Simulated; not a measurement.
# La6As6, r2SCAN: a self-consistent calculation at fixed positions

Program: an electronic-structure code (development build), plane waves with its own PAW datasets. The cell is a slab in vacuum. It was generated, and needn't be a real material.

## Input

Lengths are in Å, energies in eV and positions fractional. Keys for the starting density, mixing and convergence are left out.

```yaml
crystal:
  lattice:
    - [4.279175, 0.0, 0.0]
    - [2.136847, -3.71416, 0.0]
    - [0.0, 0.0, 31.571512]
  atoms:
    - { symbol: La, position: [0.230776, 0.252886, 0.081862] }
    - { symbol: La, position: [0.576515, 0.592011, 0.196981] }
    - { symbol: La, position: [0.923435, 0.910805, 0.306271] }
    - { symbol: La, position: [0.192351, 0.257379, 0.411494] }
    - { symbol: La, position: [0.542805, 0.641146, 0.525525] }
    - { symbol: La, position: [0.883743, 0.927538, 0.644596] }
    - { symbol: As, position: [0.571432, 0.572812, 0.024237] }
    - { symbol: As, position: [0.911844, 0.91602, 0.137071] }
    - { symbol: As, position: [0.266758, 0.207252, 0.252996] }
    - { symbol: As, position: [0.557197, 0.622626, 0.354221] }
    - { symbol: As, position: [0.916748, 0.917109, 0.470532] }
    - { symbol: As, position: [0.242663, 0.267848, 0.574796] }
kpoints:
  mp_grid: { grid: [5, 5, 1], shift: [0.5, 0.0, 0.0] }
magnetization:
  spin_polarized: false
scf:
  occupations: { method: cold, width: 0.0165 }
  lower_state_search: "off"
hamiltonian:
  pseudopotentials: { kind: paw }
  xc: r2scan
basis:
  ecutwfc: 500
```

## Result

- Free energy: -66791.1726 eV per cell, -5565.9310 eV per atom (its zero depends on the PAW datasets)
- Energy extrapolated to zero smearing: -66791.1718 eV per cell
- Valence electrons: 156
- k-points at the start of the run: 13
- Spin: not polarised

Electrons near each atom are the smooth valence density's integral over a sphere (radii in Å: La 1.40, As 1.40). The spheres may overlap, only waves up to 11 Å⁻¹ are summed, and the values aren't ionic charges.

| Atom | Electrons |
|---|---|
| La 1 | 8.18 |
| La 2 | 8.17 |
| La 3 | 8.28 |
| La 4 | 8.18 |
| La 5 | 8.24 |
| La 6 | 8.05 |
| As 7 | 13.81 |
| As 8 | 14.22 |
| As 9 | 14.31 |
| As 10 | 14.37 |
| As 11 | 14.26 |
| As 12 | 14.20 |

Long-wave Fourier components of the smooth valence density, as its integral over the cell times exp(-iG·r), in electrons:

| h k l | d, Å | Re | Im |
|---|---|---|---|
| 0 0 1 | 31.572 | -30.3 | -57.7 |
| 0 0 2 | 15.786 | 17.1 | -23.5 |
| 0 0 3 | 10.524 | 2.03 | 0.70 |
| 0 0 4 | 7.893 | -0.97 | -18.1 |
| 0 0 5 | 6.314 | 2.89 | -5.25 |
| 0 0 6 | 5.262 | 4.75 | -1.43 |
| 0 0 7 | 4.510 | 4.92 | -6.67 |
| 0 0 8 | 3.946 | 12.2 | -0.85 |
| 0 1 0 | 3.714 | 4.27 | 3.65 |
| 1 0 0 | 3.709 | -0.71 | -2.65 |
| 1 1 0 | 3.707 | -0.66 | -2.78 |
| 0 1 1 | 3.689 | -5.58 | 1.23 |
| 0 1 -1 | 3.689 | -13.9 | 4.52 |
| 1 0 1 | 3.684 | -9.12 | 10.4 |

This state isn't known to be the ground state.
